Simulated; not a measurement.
# Lu2Hf2Be4H4, PBE: a self-consistent calculation at fixed positions

Program: an electronic-structure code (development build), plane waves with its own PAW datasets. The cell is a known structure type with other elements put in, then strained and with its atoms displaced. It was generated, and needn't be a real material.

## Input

Lengths are in Å, energies in eV and positions fractional. Keys for the starting density, mixing and convergence are left out.

```yaml
crystal:
  lattice:
    - [5.968608, -0.004124, -0.0029]
    - [-0.002343, 3.414319, -0.003838]
    - [-1.630609, -0.00579, 6.107251]
  atoms:
    - { symbol: Lu, position: [0.288372, 0.245984, 0.11392] }
    - { symbol: Lu, position: [0.720555, 0.745067, 0.895044] }
    - { symbol: Hf, position: [0.221307, 0.757506, 0.424144] }
    - { symbol: Hf, position: [0.7734, 0.23663, 0.580465] }
    - { symbol: Be, position: [0.109243, 0.752341, 0.89987] }
    - { symbol: Be, position: [0.896647, 0.247554, 0.100069] }
    - { symbol: H, position: [0.130831, 0.754892, 0.760031] }
    - { symbol: H, position: [0.868447, 0.249765, 0.240208] }
    - { symbol: Be, position: [0.543945, 0.761194, 0.161557] }
    - { symbol: Be, position: [0.456442, 0.23636, 0.838244] }
    - { symbol: H, position: [0.647523, 0.751265, 0.305198] }
    - { symbol: H, position: [0.353706, 0.239303, 0.700609] }
kpoints:
  mp_grid: { grid: [3, 5, 3], shift: [0.0, 0.5, 0.5] }
magnetization:
  spin_polarized: false
scf:
  occupations: { method: fermi_dirac }
  lower_state_search: "off"
hamiltonian:
  pseudopotentials: { kind: paw }
  xc: pbe
basis:
  ecutwfc: 420
```

## Result

- Free energy: -61318.8620 eV per cell, -5109.9052 eV per atom (its zero depends on the PAW datasets)
- Energy extrapolated to zero smearing: -61318.7745 eV per cell
- Valence electrons: 114
- k-points at the start of the run: 23
- Spin: not polarised

Electrons near each atom are the smooth valence density's integral over a sphere (radii in Å: Lu 1.40, Hf 1.40, Be 1.31, H 0.66). The spheres may overlap, only waves up to 11 Å⁻¹ are summed, and the values aren't ionic charges.

| Atom | Electrons |
|---|---|
| Lu 1 | 23.84 |
| Lu 2 | 23.85 |
| Hf 3 | 23.95 |
| Hf 4 | 23.96 |
| Be 5 | 3.04 |
| Be 6 | 3.08 |
| H 7 | 0.89 |
| H 8 | 0.88 |
| Be 9 | 3.15 |
| Be 10 | 3.12 |
| H 11 | 0.87 |
| H 12 | 0.89 |

Long-wave Fourier components of the smooth valence density, as its integral over the cell times exp(-iG·r), in electrons:

| h k l | d, Å | Re | Im |
|---|---|---|---|
| 0 0 1 | 6.106 | -2.40 | -0.37 |
| 1 0 0 | 5.766 | -2.44 | 0.35 |
| 1 0 -1 | 4.867 | 30.3 | 0.43 |
| 1 0 1 | 3.738 | -50.2 | 1.59 |
| 0 1 0 | 3.414 | 2.62 | 0.05 |
| 0 0 2 | 3.053 | 23.3 | -0.92 |
| 1 0 -2 | 3.043 | 6.41 | -0.21 |
| 0 1 -1 | 2.983 | 3.18 | 0.53 |
| 0 1 1 | 2.977 | -7.23 | 0.10 |
| 1 -1 0 | 2.940 | -0.56 | -1.86 |
| 1 1 0 | 2.935 | 1.02 | 1.13 |
| 2 0 -1 | 2.914 | 1.34 | 2.54 |
| 2 0 0 | 2.883 | -61.9 | 0.65 |
| 1 1 -1 | 2.795 | -55.7 | -2.31 |

This state isn't known to be the ground state.
